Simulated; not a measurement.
# LuF11PdZr2, r2SCAN: a self-consistent calculation at fixed positions

Program: an electronic-structure code (development build), plane waves with its own PAW datasets. The cell is a known structure type with other elements put in, then strained and with its atoms displaced. It was generated, and needn't be a real material.

## Input

Lengths are in Å, energies in eV and positions fractional. Keys for the starting density, mixing and convergence are left out.

```yaml
crystal:
  lattice:
    - [4.693144, 3.481218, -0.141287]
    - [4.699136, -3.489232, 0.091176]
    - [3.43926, 0.230775, -7.182538]
  atoms:
    - { symbol: Lu, position: [0.020176, 0.011597, 0.979348] }
    - { symbol: F, position: [0.236466, 0.797674, 0.674733] }
    - { symbol: F, position: [0.210202, 0.759935, 0.308103] }
    - { symbol: F, position: [0.783555, 0.206638, 0.304836] }
    - { symbol: F, position: [0.797823, 0.226733, 0.678591] }
    - { symbol: Pd, position: [0.013061, 0.003913, 0.491481] }
    - { symbol: F, position: [0.290789, 0.249439, 0.910488] }
    - { symbol: F, position: [0.744501, 0.716258, 0.109454] }
    - { symbol: F, position: [0.36417, 0.660613, 0.994271] }
    - { symbol: F, position: [0.65162, 0.332576, 0.011456] }
    - { symbol: Zr, position: [0.491134, 0.50658, 0.769345] }
    - { symbol: Zr, position: [0.49581, 0.49429, 0.241777] }
    - { symbol: F, position: [0.271769, 0.251957, 0.340681] }
    - { symbol: F, position: [0.743606, 0.7456, 0.650281] }
    - { symbol: F, position: [0.480259, 0.51389, 0.513582] }
kpoints:
  mp_grid: { grid: [4, 4, 3], shift: [0.0, 0.0, 0.0] }
magnetization:
  spin_polarized: false
scf:
  occupations: { method: tetrahedron }
  lower_state_search: "off"
hamiltonian:
  pseudopotentials: { kind: paw }
  xc: r2scan
basis:
  ecutwfc: 500
```

## Result

- Free energy: -39042.6035 eV per cell, -2602.8402 eV per atom (its zero depends on the PAW datasets)
- Valence electrons: 144
- k-points at the start of the run: 26
- Spin: not polarised

Electrons near each atom are the smooth valence density's integral over a sphere (radii in Å: Lu 1.40, F 0.96, Pd 1.40, Zr 1.40). The spheres may overlap, only waves up to 11 Å⁻¹ are summed, and the values aren't ionic charges.

| Atom | Electrons |
|---|---|
| Lu 1 | 22.53 |
| F 2 | 6.75 |
| F 3 | 6.79 |
| F 4 | 6.74 |
| F 5 | 6.75 |
| Pd 6 | 17.31 |
| F 7 | 6.81 |
| F 8 | 6.77 |
| F 9 | 6.82 |
| F 10 | 6.80 |
| Zr 11 | 10.35 |
| Zr 12 | 10.43 |
| F 13 | 6.77 |
| F 14 | 6.73 |
| F 15 | 6.79 |

Long-wave Fourier components of the smooth valence density, as its integral over the cell times exp(-iG·r), in electrons:

| h k l | d, Å | Re | Im |
|---|---|---|---|
| 0 0 1 | 7.152 | 6.78 | 0.84 |
| 0 1 0 | 5.452 | 9.15 | -1.60 |
| 1 0 0 | 5.293 | 6.68 | -4.90 |
| 1 0 1 | 5.122 | -2.53 | 0.21 |
| 0 1 1 | 4.917 | -3.12 | -0.11 |
| 1 1 1 | 4.630 | 3.91 | -0.37 |
| 1 1 0 | 4.223 | 67.9 | -5.22 |
| 0 1 -1 | 3.922 | 4.90 | -5.40 |
| 1 0 -1 | 3.717 | 1.49 | -1.15 |
| 1 1 2 | 3.619 | 14.1 | -0.54 |
| 0 0 2 | 3.576 | 18.2 | 3.20 |
| 1 0 2 | 3.544 | 50.7 | 0.54 |
| 1 -1 0 | 3.480 | 47.8 | -1.59 |
| 0 1 2 | 3.368 | 48.8 | 5.15 |

This state isn't known to be the ground state.
